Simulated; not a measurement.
# Sb2Na2Ti2O, r2SCAN: a self-consistent calculation at fixed positions

Program: an electronic-structure code (development build), plane waves with its own PAW datasets. The cell is strained, with displaced atoms. It was generated, and needn't be a real material.

## Input

Lengths are in Å, energies in eV and positions fractional. Keys for the starting density, mixing and convergence are left out.

```yaml
crystal:
  lattice:
    - [-0.021927, 4.274233, 0.201214]
    - [4.273975, -0.021927, -0.004552]
    - [2.1351, 1.724996, -7.994599]
  atoms:
    - { symbol: Sb, position: [0.115607, 0.118612, 0.766707] }
    - { symbol: Sb, position: [0.856636, 0.877694, 0.235344] }
    - { symbol: Na, position: [0.333995, 0.327022, 0.350357] }
    - { symbol: Na, position: [0.679305, 0.704046, 0.632586] }
    - { symbol: Ti, position: [0.504607, 0.005883, 0.991349] }
    - { symbol: Ti, position: [0.998835, 0.503154, 0.016522] }
    - { symbol: O, position: [0.476782, 0.547798, 0.998174] }
kpoints:
  mp_grid: { grid: [4, 4, 3], shift: [0.0, 0.5, 0.0] }
magnetization:
  spin_polarized: true
scf:
  occupations: { method: gaussian, width: 0.1016 }
hamiltonian:
  pseudopotentials: { kind: paw }
  xc: r2scan
basis:
  ecutwfc: 500
```

## Result

- Free energy: -21558.3142 eV per cell, -3079.7592 eV per atom (its zero depends on the PAW datasets)
- Energy extrapolated to zero smearing: -21558.3107 eV per cell
- Valence electrons: 78
- k-points at the start of the run: 24
- Spin: collinear
- Total spin moment of the cell: about 1.8 μB

Electrons near each atom are the smooth valence density's integral over a sphere (radii in Å: Sb 1.40, Na 1.40, Ti 1.40, O 0.95). The spheres may overlap, only waves up to 11 Å⁻¹ are summed, and the values aren't ionic charges. The spin moments are the program's own, from other spheres that don't overlap.

| Atom | Electrons | Spin moment, μB |
|---|---|---|
| Sb 1 | 13.32 | -0.04 |
| Sb 2 | 13.35 | -0.04 |
| Na 3 | 8.27 | 0.00 |
| Na 4 | 8.25 | 0.00 |
| Ti 5 | 11.06 | 0.53 |
| Ti 6 | 10.94 | 0.61 |
| O 7 | 5.73 | -0.03 |

Long-wave Fourier components of the smooth valence density, as its integral over the cell times exp(-iG·r), in electrons:

| h k l | d, Å | Re | Im |
|---|---|---|---|
| 0 0 1 | 8.065 | 19.8 | -1.06 |
| 1 0 0 | 4.219 | 3.47 | 1.24 |
| 0 1 1 | 4.133 | 4.94 | 3.14 |
| 0 1 0 | 4.130 | 5.81 | 2.12 |
| 0 0 2 | 4.033 | -2.16 | -0.78 |
| 1 0 1 | 4.023 | 6.55 | -0.55 |
| 1 0 -1 | 3.507 | -4.26 | -1.63 |
| 0 1 2 | 3.348 | -1.99 | 3.82 |
| 0 1 -1 | 3.343 | -3.29 | -2.10 |
| 1 0 2 | 3.192 | -1.47 | -2.80 |
| 1 -1 0 | 3.032 | 20.6 | 3.83 |
| 1 1 1 | 3.002 | 20.9 | 0.80 |
| 1 -1 -1 | 2.906 | -16.7 | 1.33 |
| 1 1 0 | 2.877 | -18.1 | 1.05 |

This state isn't known to be the ground state.
